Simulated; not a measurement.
# Pb2Tl4Zr2Se8, a composed functional: a self-consistent calculation at fixed positions

Program: an electronic-structure code (development build), plane waves with its own PAW datasets. The cell is a slab in vacuum. It was generated, and needn't be a real material.

## Input

Lengths are in Å, energies in eV and positions fractional. Keys for the starting density, mixing and convergence are left out.

```yaml
crystal:
  lattice:
    - [6.946042, 0.0, 0.0]
    - [2.152302, -8.888883, 0.0]
    - [0.0, 0.0, 19.899657]
  atoms:
    - { symbol: Pb, position: [0.825192, 0.846657, 0.115122] }
    - { symbol: Pb, position: [0.275029, 0.955964, 0.01925] }
    - { symbol: Tl, position: [0.805881, 0.345449, 0.119198] }
    - { symbol: Tl, position: [0.885969, 0.094237, 0.301681] }
    - { symbol: Tl, position: [0.239154, 0.466479, 0.031422] }
    - { symbol: Tl, position: [0.368558, 0.212957, 0.214974] }
    - { symbol: Zr, position: [0.909358, 0.585478, 0.298783] }
    - { symbol: Zr, position: [0.357054, 0.712363, 0.212866] }
    - { symbol: Se, position: [0.148692, 0.762725, 0.333299] }
    - { symbol: Se, position: [0.609067, 0.448022, 0.256298] }
    - { symbol: Se, position: [0.097097, 0.564456, 0.173824] }
    - { symbol: Se, position: [0.621723, 0.836784, 0.248788] }
    - { symbol: Se, position: [0.571686, 0.154791, 0.056435] }
    - { symbol: Se, position: [0.140964, 0.304611, 0.342466] }
    - { symbol: Se, position: [0.523368, 0.65571, 0.084584] }
    - { symbol: Se, position: [0.095601, 0.003483, 0.172509] }
kpoints:
  mp_grid: { grid: [3, 2, 1], shift: [0.5, 0.5, 0.0] }
magnetization:
  spin_polarized: false
scf:
  occupations: { method: fermi_dirac }
  lower_state_search: "off"
hamiltonian:
  pseudopotentials: { kind: paw }
  xc:
    exchange: { pbe: { weight: 1.0, kappa: 0.977, mu: 0.2052 } }
    correlation: pbe
basis:
  ecutwfc: 420
```

## Result

- Free energy: -121544.7194 eV per cell, -7596.5450 eV per atom (its zero depends on the PAW datasets)
- Energy extrapolated to zero smearing: -121544.7092 eV per cell
- Valence electrons: 232
- k-points at the start of the run: 3
- Spin: not polarised

Electrons near each atom are the smooth valence density's integral over a sphere (radii in Å: Pb 1.40, Tl 1.40, Zr 1.40, Se 1.40). The spheres may overlap, only waves up to 11 Å⁻¹ are summed, and the values aren't ionic charges.

| Atom | Electrons |
|---|---|
| Pb 1 | 11.87 |
| Pb 2 | 11.78 |
| Tl 3 | 11.17 |
| Tl 4 | 11.17 |
| Tl 5 | 11.16 |
| Tl 6 | 11.17 |
| Zr 7 | 9.74 |
| Zr 8 | 9.92 |
| Se 9 | 14.99 |
| Se 10 | 14.99 |
| Se 11 | 15.08 |
| Se 12 | 15.10 |
| Se 13 | 14.84 |
| Se 14 | 14.87 |
| Se 15 | 14.95 |
| Se 16 | 14.94 |

Long-wave Fourier components of the smooth valence density, as its integral over the cell times exp(-iG·r), in electrons:

| h k l | d, Å | Re | Im |
|---|---|---|---|
| 0 0 1 | 19.900 | 69.6 | -170 |
| 0 0 2 | 9.950 | -56.1 | -49.6 |
| 0 1 0 | 8.889 | -7.12 | 14.0 |
| 0 1 1 | 8.116 | 19.4 | 14.0 |
| 0 1 -1 | 8.116 | -9.05 | -5.47 |
| 1 0 0 | 6.751 | 3.51 | -17.1 |
| 0 0 3 | 6.633 | 18.7 | 2.48 |
| 0 1 2 | 6.629 | 19.3 | -15.3 |
| 0 1 -2 | 6.629 | 1.39 | -10.2 |
| 1 0 1 | 6.393 | -30.2 | -13.5 |
| 1 0 -1 | 6.393 | -20.4 | 9.23 |
| 1 1 0 | 6.114 | 6.15 | 1.84 |
| 1 1 1 | 5.844 | 3.54 | -2.60 |
| 1 1 -1 | 5.844 | 5.14 | 8.15 |

This state isn't known to be the ground state.
